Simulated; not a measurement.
# Ir3LaGe2, a composed functional: a self-consistent calculation at fixed positions

Program: an electronic-structure code (development build), plane waves with its own PAW datasets. The cell is a known structure type with other elements put in, then strained and with its atoms displaced. It was generated, and needn't be a real material.

## Input

Lengths are in Å, energies in eV and positions fractional. Keys for the starting density, mixing and convergence are left out.

```yaml
crystal:
  lattice:
    - [5.576997, -0.000258, -0.000872]
    - [-2.788722, 4.831072, 0.001436]
    - [-0.000609, 0.000807, 3.898432]
  atoms:
    - { symbol: Ir, position: [0.500023, 0.984257, 0.528814], spin: 1.0 }
    - { symbol: Ir, position: [0.497633, 0.51136, 0.47556], spin: 1.0 }
    - { symbol: Ir, position: [0.012693, 0.504157, 0.49433], spin: 1.0 }
    - { symbol: La, position: [0.020501, 0.016889, 0.014182], spin: 0.0 }
    - { symbol: Ge, position: [0.366393, 0.685074, 0.996079], spin: 0.0 }
    - { symbol: Ge, position: [0.678809, 0.330033, 0.986814], spin: 0.0 }
kpoints:
  mp_grid: { grid: [2, 2, 3], shift: [0, 0, 0] }
magnetization:
  spin_polarized: true
scf:
  occupations: { method: gaussian, width: 0.0515 }
hamiltonian:
  pseudopotentials: { kind: paw }
  xc:
    exchange: hjs_pbesol
    correlation: pbesol
    exx: { coeff: 0.168, omega: 0.194 }
basis:
  ecutwfc: 420
```

## Result

The hybrid ran on the mesh above. Its free energy and density were then corrected to a 4×4×5 mesh, by adding the change that a PBEsol run showed between the two meshes.

- Free energy: -50179.5150 eV per cell, -8363.2525 eV per atom (its zero depends on the PAW datasets)
- Valence electrons: 90
- k-points at the start of the run: 8
- Spin: collinear
- Total spin moment of the cell: about 0.1 μB

Electrons near each atom are the smooth valence density's integral over a sphere (radii in Å: Ir 1.40, La 1.40, Ge 1.40). The spheres may overlap, only waves up to 11 Å⁻¹ are summed, and the values aren't ionic charges. The spin moments are the program's own, from other spheres that don't overlap.

| Atom | Electrons | Spin moment, μB |
|---|---|---|
| Ir 1 | 16.28 | 0.01 |
| Ir 2 | 16.23 | 0.01 |
| Ir 3 | 16.17 | 0.00 |
| La 4 | 8.19 | 0.04 |
| Ge 5 | 13.68 | 0.00 |
| Ge 6 | 13.38 | 0.00 |

Long-wave Fourier components of the smooth valence density, as its integral over the cell times exp(-iG·r), in electrons:

| h k l | d, Å | Re | Im |
|---|---|---|---|
| 0 1 0 | 4.831 | -17.1 | 2.43 |
| 1 -1 0 | 4.830 | -18.4 | 4.24 |
| 1 0 0 | 4.830 | -19.7 | -0.36 |
| 0 0 1 | 3.898 | -8.84 | 0.56 |
| 0 1 1 | 3.034 | 5.96 | 0.95 |
| 1 -1 -1 | 3.034 | 3.88 | 2.44 |
| 1 0 -1 | 3.034 | 3.75 | 3.46 |
| 1 0 1 | 3.034 | 2.45 | 0.43 |
| 0 1 -1 | 3.033 | 5.20 | -4.88 |
| 1 -1 1 | 3.033 | 4.69 | -5.52 |
| 1 -2 0 | 2.789 | 12.7 | -0.47 |
| 1 1 0 | 2.789 | 12.0 | -4.74 |
| 2 -1 0 | 2.788 | 11.9 | -5.49 |
| 0 2 0 | 2.416 | 15.0 | 0.50 |

This state isn't known to be the ground state.
